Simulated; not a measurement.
# Pb2Cd6, a composed functional: a self-consistent calculation at fixed positions

Program: an electronic-structure code (development build), plane waves with its own PAW datasets. The cell is a known structure type with other elements put in, at an estimated volume, with no exact symmetry. It was generated, and needn't be a real material.

## Input

Lengths are in Å, energies in eV and positions fractional. Keys for the starting density, mixing and convergence are left out.

```yaml
crystal:
  lattice:
    - [3.76691615, 0.00308073, -0.03820568]
    - [1.87849373, -5.87623371, 0.02973468]
    - [0.0959502, 0.07612203, -9.40719887]
  atoms:
    - { symbol: Pb, position: [0.738757, 0.507868, 0.745018] }
    - { symbol: Pb, position: [0.264697, 0.490026, 0.241955] }
    - { symbol: Cd, position: [0.414917, 0.132886, 0.745459] }
    - { symbol: Cd, position: [0.578614, 0.845415, 0.246249] }
    - { symbol: Cd, position: [0.126008, 0.733952, 0.947228] }
    - { symbol: Cd, position: [0.83986, 0.261561, 0.440696] }
    - { symbol: Cd, position: [0.860711, 0.257455, 0.061085] }
    - { symbol: Cd, position: [0.147386, 0.723945, 0.551735] }
kpoints:
  mp_grid: { grid: [5, 3, 2], shift: [0.5, 0.0, 0.0] }
magnetization:
  spin_polarized: false
scf:
  occupations: { method: fermi_dirac }
  lower_state_search: "off"
hamiltonian:
  pseudopotentials: { kind: paw }
  xc: { exchange: pbe, correlation: lyp }
basis:
  ecutwfc: 420
```

## Result

- Free energy: -73286.8669 eV per cell, -9160.8584 eV per atom (its zero depends on the PAW datasets)
- Energy extrapolated to zero smearing: -73286.8216 eV per cell
- Valence electrons: 148
- k-points at the start of the run: 16
- Spin: not polarised

Electrons near each atom are the smooth valence density's integral over a sphere (radii in Å: Pb 1.40, Cd 1.40). The spheres may overlap, only waves up to 11 Å⁻¹ are summed, and the values aren't ionic charges.

| Atom | Electrons |
|---|---|
| Pb 1 | 12.17 |
| Pb 2 | 12.22 |
| Cd 3 | 18.70 |
| Cd 4 | 18.74 |
| Cd 5 | 18.71 |
| Cd 6 | 18.70 |
| Cd 7 | 18.73 |
| Cd 8 | 18.72 |

Long-wave Fourier components of the smooth valence density, as its integral over the cell times exp(-iG·r), in electrons:

| h k l | d, Å | Re | Im |
|---|---|---|---|
| 0 0 1 | 9.405 | 0.04 | -1.77 |
| 0 1 0 | 5.877 | -7.96 | 1.08 |
| 0 1 -1 | 5.021 | -0.91 | -0.32 |
| 0 1 1 | 4.948 | 3.13 | 1.89 |
| 0 0 2 | 4.702 | -3.53 | -3.55 |
| 0 1 -2 | 3.701 | -4.64 | -0.17 |
| 0 1 2 | 3.643 | -5.83 | 1.40 |
| 1 0 0 | 3.588 | 9.62 | 1.01 |
| 1 1 0 | 3.585 | 15.8 | 0.89 |
| 1 0 1 | 3.380 | 15.9 | 0.09 |
| 1 1 1 | 3.366 | -9.48 | -3.09 |
| 1 1 -1 | 3.334 | 6.31 | 3.04 |
| 1 0 -1 | 3.326 | -10.3 | -0.44 |
| 0 0 3 | 3.135 | -0.89 | -2.05 |

This state isn't known to be the ground state.
